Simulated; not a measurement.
# Ba2O6C2H4, PBE: a self-consistent calculation at fixed positions

Program: an electronic-structure code (development build), plane waves with its own PAW datasets. The cell is a known structure type with other elements put in, then strained and with its atoms displaced. It was generated, and needn't be a real material.

## Input

Lengths are in Å, energies in eV and positions fractional. Keys for the starting density, mixing and convergence are left out.

```yaml
crystal:
  lattice:
    - [3.613446, 0.05886, 0.02259]
    - [0.10731, 6.868842, -0.014131]
    - [-1.595244, -0.043663, 7.950254]
  atoms:
    - { symbol: Ba, position: [0.501766, 0.497923, 0.499601] }
    - { symbol: Ba, position: [0.500368, 0.000289, 0.498445] }
    - { symbol: O, position: [0.110042, 0.745392, 0.440748] }
    - { symbol: O, position: [0.896128, 0.247023, 0.559251] }
    - { symbol: O, position: [0.428168, 0.4404, 0.231319] }
    - { symbol: O, position: [0.575332, 0.937827, 0.771105] }
    - { symbol: O, position: [0.569791, 0.560384, 0.771054] }
    - { symbol: O, position: [0.423429, 0.058501, 0.22647] }
    - { symbol: C, position: [0.4141, 0.251675, 0.150165] }
    - { symbol: C, position: [0.586648, 0.754243, 0.850899] }
    - { symbol: H, position: [0.396566, 0.249702, 0.003852] }
    - { symbol: H, position: [0.601929, 0.749618, 0.997107] }
    - { symbol: H, position: [0.046297, 0.749826, 0.317903] }
    - { symbol: H, position: [0.957476, 0.247211, 0.684731] }
kpoints:
  mp_grid: { grid: [5, 3, 3], shift: [0.0, 0.5, 0.0] }
magnetization:
  spin_polarized: false
scf:
  occupations: { method: fermi_dirac }
  lower_state_search: "off"
hamiltonian:
  pseudopotentials: { kind: paw }
  xc: pbe
basis:
  ecutwfc: 420
```

## Result

- Free energy: -15865.0101 eV per cell, -1133.2150 eV per atom (its zero depends on the PAW datasets)
- Energy extrapolated to zero smearing: -15865.0100 eV per cell
- Valence electrons: 68
- k-points at the start of the run: 23
- Spin: not polarised

Electrons near each atom are the smooth valence density's integral over a sphere (radii in Å: Ba 1.40, O 0.95, C 1.06, H 0.66). The spheres may overlap, only waves up to 11 Å⁻¹ are summed, and the values aren't ionic charges.

| Atom | Electrons |
|---|---|
| Ba 1 | 7.95 |
| Ba 2 | 7.85 |
| O 3 | 5.96 |
| O 4 | 5.95 |
| O 5 | 5.74 |
| O 6 | 5.76 |
| O 7 | 5.71 |
| O 8 | 5.71 |
| C 9 | 4.19 |
| C 10 | 4.24 |
| H 11 | 0.76 |
| H 12 | 0.76 |
| H 13 | 1.03 |
| H 14 | 0.98 |

Long-wave Fourier components of the smooth valence density, as its integral over the cell times exp(-iG·r), in electrons:

| h k l | d, Å | Re | Im |
|---|---|---|---|
| 0 0 1 | 7.960 | -19.2 | -0.10 |
| 0 1 0 | 6.866 | -0.02 | 0.04 |
| 0 1 -1 | 5.211 | 7.95 | 0.02 |
| 0 1 1 | 5.188 | -7.45 | 0.24 |
| 0 0 2 | 3.980 | -2.09 | 0.15 |
| 1 0 0 | 3.546 | -23.2 | -0.19 |
| 1 0 -1 | 3.496 | 8.62 | 0.02 |
| 0 1 -2 | 3.450 | 14.2 | 0.16 |
| 0 1 2 | 3.437 | -14.1 | -0.45 |
| 0 2 0 | 3.433 | 6.13 | -0.11 |
| 1 1 0 | 3.191 | 0.18 | -0.02 |
| 0 2 -1 | 3.158 | -0.46 | 0.56 |
| 1 1 -1 | 3.157 | -20.7 | -0.10 |
| 0 2 1 | 3.147 | -0.59 | 0.15 |

This state isn't known to be the ground state.
